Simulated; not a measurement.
# Au3Pb, HSE06: a self-consistent calculation at fixed positions

Program: an electronic-structure code (development build), plane waves with its own PAW datasets. The cell is a known structure type with other elements put in, then strained and with its atoms displaced. It was generated, and needn't be a real material.

## Input

Lengths are in Å, energies in eV and positions fractional. Keys for the starting density, mixing and convergence are left out.

```yaml
crystal:
  lattice:
    - [4.080457, -0.055872, 0.216721]
    - [-0.055872, 4.327023, 0.236706]
    - [0.216721, 0.236706, 4.335725]
  atoms:
    - { symbol: Au, position: [0.003634, 0.499556, 0.472045] }
    - { symbol: Au, position: [0.526464, 0.047614, 0.478737] }
    - { symbol: Au, position: [0.4912, 0.510737, 0.03719] }
    - { symbol: Pb, position: [0.007249, 0.944468, 0.990428] }
kpoints:
  mp_grid: { grid: [3, 3, 3], shift: [0, 0, 0] }
magnetization:
  spin_polarized: false
scf:
  occupations: { method: cold, width: 0.166 }
hamiltonian:
  pseudopotentials: { kind: paw }
  xc: hse06
basis:
  ecutwfc: 420
```

## Result

The hybrid ran on the mesh above. Its free energy and density were then corrected to a 5×4×4 mesh, by adding the change that a PBE run showed between the two meshes.

- Free energy: -51365.7351 eV per cell, -12841.4338 eV per atom (its zero depends on the PAW datasets)
- Valence electrons: 71
- k-points at the start of the run: 14
- Spin: not polarised

Electrons near each atom are the smooth valence density's integral over a sphere (radii in Å: Au 1.40, Pb 1.40). The spheres may overlap, only waves up to 11 Å⁻¹ are summed, and the values aren't ionic charges.

| Atom | Electrons |
|---|---|
| Au 1 | 17.96 |
| Au 2 | 17.93 |
| Au 3 | 18.00 |
| Pb 4 | 12.17 |

Long-wave Fourier components of the smooth valence density, as its integral over the cell times exp(-iG·r), in electrons:

| h k l | d, Å | Re | Im |
|---|---|---|---|
| 0 1 0 | 4.306 | -6.10 | -0.01 |
| 0 0 1 | 4.298 | -4.94 | -7.42 |
| 1 0 0 | 4.063 | -4.63 | 0.82 |
| 0 1 1 | 3.227 | -4.54 | 11.2 |
| 1 0 1 | 3.121 | -4.02 | 0.01 |
| 1 -1 0 | 3.008 | -4.82 | -2.66 |
| 1 1 0 | 2.905 | -3.29 | 7.37 |
| 0 1 -1 | 2.886 | -3.44 | 2.95 |
| 1 0 -1 | 2.809 | -3.95 | -4.96 |
| 1 1 1 | 2.594 | 35.4 | -1.96 |
| 1 -1 1 | 2.465 | 33.7 | 1.00 |
| 1 -1 -1 | 2.464 | 33.2 | -1.18 |
| 1 1 -1 | 2.255 | 28.7 | -3.37 |
| 0 2 0 | 2.153 | 26.1 | -2.45 |

This state isn't known to be the ground state.
